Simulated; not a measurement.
# Sb2Te4Ni4, a composed functional: a self-consistent calculation at fixed positions

Program: an electronic-structure code (development build), plane waves with its own PAW datasets. The cell is disordered. It was generated, and needn't be a real material.

## Input

Lengths are in Å, energies in eV and positions fractional. Keys for the starting density, mixing and convergence are left out.

```yaml
crystal:
  lattice:
    - [5.386185, -0.414416, 0.144916]
    - [-0.744317, 7.029562, 0.026059]
    - [0.376939, -0.746081, 5.995544]
  atoms:
    - { symbol: Sb, position: [0.404141, 0.352026, 0.144972] }
    - { symbol: Sb, position: [0.94313, 0.598216, 0.811227] }
    - { symbol: Te, position: [0.45587, 0.712266, 0.938598] }
    - { symbol: Te, position: [0.658527, 0.099251, 0.810538] }
    - { symbol: Te, position: [0.940499, 0.293482, 0.439666] }
    - { symbol: Te, position: [0.027519, 0.985673, 0.0846] }
    - { symbol: Ni, position: [0.532445, 0.01566, 0.286376] }
    - { symbol: Ni, position: [0.330738, 0.675249, 0.461717] }
    - { symbol: Ni, position: [0.847461, 0.717713, 0.39997] }
    - { symbol: Ni, position: [0.157263, 0.016995, 0.624365] }
kpoints:
  mp_grid: { grid: [4, 3, 3], shift: [0.5, 0.0, 0.5] }
magnetization:
  spin_polarized: false
scf:
  occupations: { method: fermi_dirac, width: 0.0402 }
  lower_state_search: "off"
hamiltonian:
  pseudopotentials: { kind: paw }
  xc: { exchange: { slater: 0.9, pbe: 0.1 }, correlation: vwn5 }
basis:
  ecutwfc: 420
```

## Result

- Free energy: -63237.1597 eV per cell, -6323.7160 eV per atom (its zero depends on the PAW datasets)
- Energy extrapolated to zero smearing: -63237.1333 eV per cell
- Valence electrons: 166
- k-points at the start of the run: 18
- Spin: not polarised

Electrons near each atom are the smooth valence density's integral over a sphere (radii in Å: Sb 1.40, Te 1.40, Ni 1.38). The spheres may overlap, only waves up to 11 Å⁻¹ are summed, and the values aren't ionic charges.

| Atom | Electrons |
|---|---|
| Sb 1 | 13.06 |
| Sb 2 | 13.09 |
| Te 3 | 14.13 |
| Te 4 | 14.09 |
| Te 5 | 14.10 |
| Te 6 | 14.09 |
| Ni 7 | 17.35 |
| Ni 8 | 17.27 |
| Ni 9 | 17.20 |
| Ni 10 | 17.27 |

Long-wave Fourier components of the smooth valence density, as its integral over the cell times exp(-iG·r), in electrons:

| h k l | d, Å | Re | Im |
|---|---|---|---|
| 0 1 0 | 6.910 | 22.3 | 18.5 |
| 0 0 1 | 5.988 | -15.9 | -10.7 |
| 1 0 0 | 5.299 | 1.20 | -3.97 |
| 0 1 -1 | 4.794 | 5.02 | -6.63 |
| 1 -1 0 | 4.602 | -6.74 | 1.19 |
| 0 1 1 | 4.297 | -1.21 | -8.30 |
| 1 0 1 | 4.130 | -16.7 | 17.8 |
| 1 -1 1 | 3.925 | 17.3 | -8.80 |
| 1 1 0 | 3.896 | 2.40 | -0.87 |
| 1 0 -1 | 3.824 | -17.2 | -9.67 |
| 0 2 0 | 3.455 | 2.25 | -30.5 |
| 1 -1 -1 | 3.424 | 5.36 | 8.22 |
| 1 1 -1 | 3.273 | -6.80 | 4.74 |
| 1 1 1 | 3.257 | 15.6 | 24.9 |

This state isn't known to be the ground state.
